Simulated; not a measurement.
# Ge2Ru2Yb, PBE: a self-consistent calculation at fixed positions

Program: an electronic-structure code (development build), plane waves with its own PAW datasets. The cell matches entry 1538038 of the Crystallography Open Database, at 0.986 times its volume per atom.

## Input

Lengths are in Å, energies in eV and positions fractional. Keys for the starting density, mixing and convergence are left out.

```yaml
crystal:
  lattice:
    - [0.0, 4.183866, 0.0]
    - [4.183866, 0.0, 0.0]
    - [2.091933, 2.091933, -4.859277]
  atoms:
    - { symbol: Ge, position: [0.375, 0.375, 0.25] }
    - { symbol: Ge, position: [0.625, 0.625, 0.75] }
    - { symbol: Ru, position: [0.75, 0.25, 0.5] }
    - { symbol: Ru, position: [0.25, 0.75, 0.5] }
    - { symbol: Yb, position: [0.0, 0.0, 0.0] }
kpoints:
  mp_grid: { grid: [5, 5, 4], shift: [0.0, 0.0, 0.5] }
magnetization:
  spin_polarized: false
scf:
  occupations: { method: fermi_dirac }
  lower_state_search: "off"
hamiltonian:
  pseudopotentials: { kind: paw }
  xc: pbe
basis:
  ecutwfc: 420
```

## Result

- Free energy: -34144.9386 eV per cell, -6828.9877 eV per atom (its zero depends on the PAW datasets)
- Energy extrapolated to zero smearing: -34144.8393 eV per cell
- Valence electrons: 84
- k-points at the start of the run: 30
- Spin: not polarised

Electrons near each atom are the smooth valence density's integral over a sphere (radii in Å: Ge 1.40, Ru 1.40, Yb 1.40). The spheres may overlap, only waves up to 11 Å⁻¹ are summed, and the values aren't ionic charges.

| Atom | Electrons |
|---|---|
| Ge 1 | 13.63 |
| Ge 2 | 13.63 |
| Ru 3 | 15.46 |
| Ru 4 | 15.46 |
| Yb 5 | 22.06 |

Long-wave Fourier components of the smooth valence density, as its integral over the cell times exp(-iG·r), in electrons:

| h k l | d, Å | Re | Im |
|---|---|---|---|
| 0 0 1 | 4.859 | -5.99 | 0.00 |
| 0 1 0 | 3.843 | 3.14 | 0.00 |
| 0 1 1 | 3.843 | 3.14 | 0.00 |
| 1 0 0 | 3.843 | 3.14 | 0.00 |
| 1 0 1 | 3.843 | 3.14 | 0.00 |
| 1 1 1 | 2.958 | 16.4 | 0.00 |
| 1 -1 0 | 2.958 | 16.4 | 0.00 |
| 0 1 2 | 2.561 | 27.2 | 0.00 |
| 0 1 -1 | 2.561 | 27.2 | 0.00 |
| 1 0 2 | 2.561 | 27.2 | 0.00 |
| 1 0 -1 | 2.561 | 27.2 | 0.00 |
| 1 1 0 | 2.527 | 30.8 | 0.00 |
| 1 1 2 | 2.527 | 30.8 | 0.00 |
| 1 -1 1 | 2.527 | 30.8 | 0.00 |

This state isn't known to be the ground state.
